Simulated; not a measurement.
# Cs3Cr9Sb2, r2SCAN: a self-consistent calculation at fixed positions

Program: an electronic-structure code (development build), plane waves with its own PAW datasets. The cell is a known structure type with other elements put in, at an estimated volume. It was generated, and needn't be a real material.

## Input

Lengths are in Å, energies in eV and positions fractional. Keys for the starting density, mixing and convergence are left out.

```yaml
crystal:
  lattice:
    - [3.453623, 5.981847, 0.0]
    - [-3.453623, 5.981847, 0.0]
    - [0.0, 0.0, 8.489545]
  atoms:
    - { symbol: Cs, position: [0.6667, 0.6666, 0.672] }
    - { symbol: Cs, position: [0.3333, 0.3334, 0.328] }
    - { symbol: Cs, position: [0.0, 0.0, 0.0] }
    - { symbol: Cr, position: [0.5, 0.0, 0.0] }
    - { symbol: Cr, position: [0.5, 0.5, 0.0] }
    - { symbol: Cr, position: [0.0, 0.5, 0.0] }
    - { symbol: Sb, position: [0.6667, 0.6666, 0.196] }
    - { symbol: Sb, position: [0.3333, 0.3334, 0.804] }
    - { symbol: Cr, position: [0.149, 0.702, 0.646] }
    - { symbol: Cr, position: [0.149, 0.149, 0.646] }
    - { symbol: Cr, position: [0.702, 0.149, 0.646] }
    - { symbol: Cr, position: [0.851, 0.298, 0.354] }
    - { symbol: Cr, position: [0.298, 0.851, 0.354] }
    - { symbol: Cr, position: [0.851, 0.851, 0.354] }
kpoints:
  mp_grid: { grid: [3, 3, 2], shift: [0.0, 0.0, 0.0] }
magnetization:
  spin_polarized: false
scf:
  occupations: { method: gaussian, width: 0.012 }
  lower_state_search: "off"
hamiltonian:
  pseudopotentials: { kind: paw }
  xc: r2scan
basis:
  ecutwfc: 500
```

## Result

- Free energy: -60464.7174 eV per cell, -4318.9084 eV per atom (its zero depends on the PAW datasets)
- Energy extrapolated to zero smearing: -60464.7147 eV per cell
- Valence electrons: 183
- k-points at the start of the run: 8
- Spin: not polarised

Electrons near each atom are the smooth valence density's integral over a sphere (radii in Å: Cs 1.40, Cr 1.40, Sb 1.40). The spheres may overlap, only waves up to 11 Å⁻¹ are summed, and the values aren't ionic charges.

| Atom | Electrons |
|---|---|
| Cs 1 | 6.73 |
| Cs 2 | 6.73 |
| Cs 3 | 6.72 |
| Cr 4 | 13.00 |
| Cr 5 | 13.00 |
| Cr 6 | 13.00 |
| Sb 7 | 13.53 |
| Sb 8 | 13.53 |
| Cr 9 | 12.89 |
| Cr 10 | 12.89 |
| Cr 11 | 12.89 |
| Cr 12 | 12.89 |
| Cr 13 | 12.89 |
| Cr 14 | 12.89 |

Long-wave Fourier components of the smooth valence density, as its integral over the cell times exp(-iG·r), in electrons:

| h k l | d, Å | Re | Im |
|---|---|---|---|
| 0 0 1 | 8.489 | 1.08 | 0.00 |
| 0 1 0 | 5.982 | -3.09 | 0.00 |
| 1 0 0 | 5.982 | -3.07 | 0.00 |
| 1 1 0 | 5.982 | -3.07 | 0.00 |
| 0 1 1 | 4.890 | 2.82 | 0.00 |
| 0 1 -1 | 4.890 | -43.4 | 0.00 |
| 1 0 1 | 4.890 | 2.83 | 0.00 |
| 1 0 -1 | 4.890 | -43.4 | 0.00 |
| 1 1 1 | 4.890 | -43.4 | 0.00 |
| 1 1 -1 | 4.890 | 2.83 | 0.00 |
| 0 0 2 | 4.245 | -1.75 | 0.00 |
| 0 1 2 | 3.462 | 2.26 | 0.00 |
| 0 1 -2 | 3.462 | -4.69 | 0.00 |
| 1 0 2 | 3.462 | 2.26 | 0.00 |

This state isn't known to be the ground state.
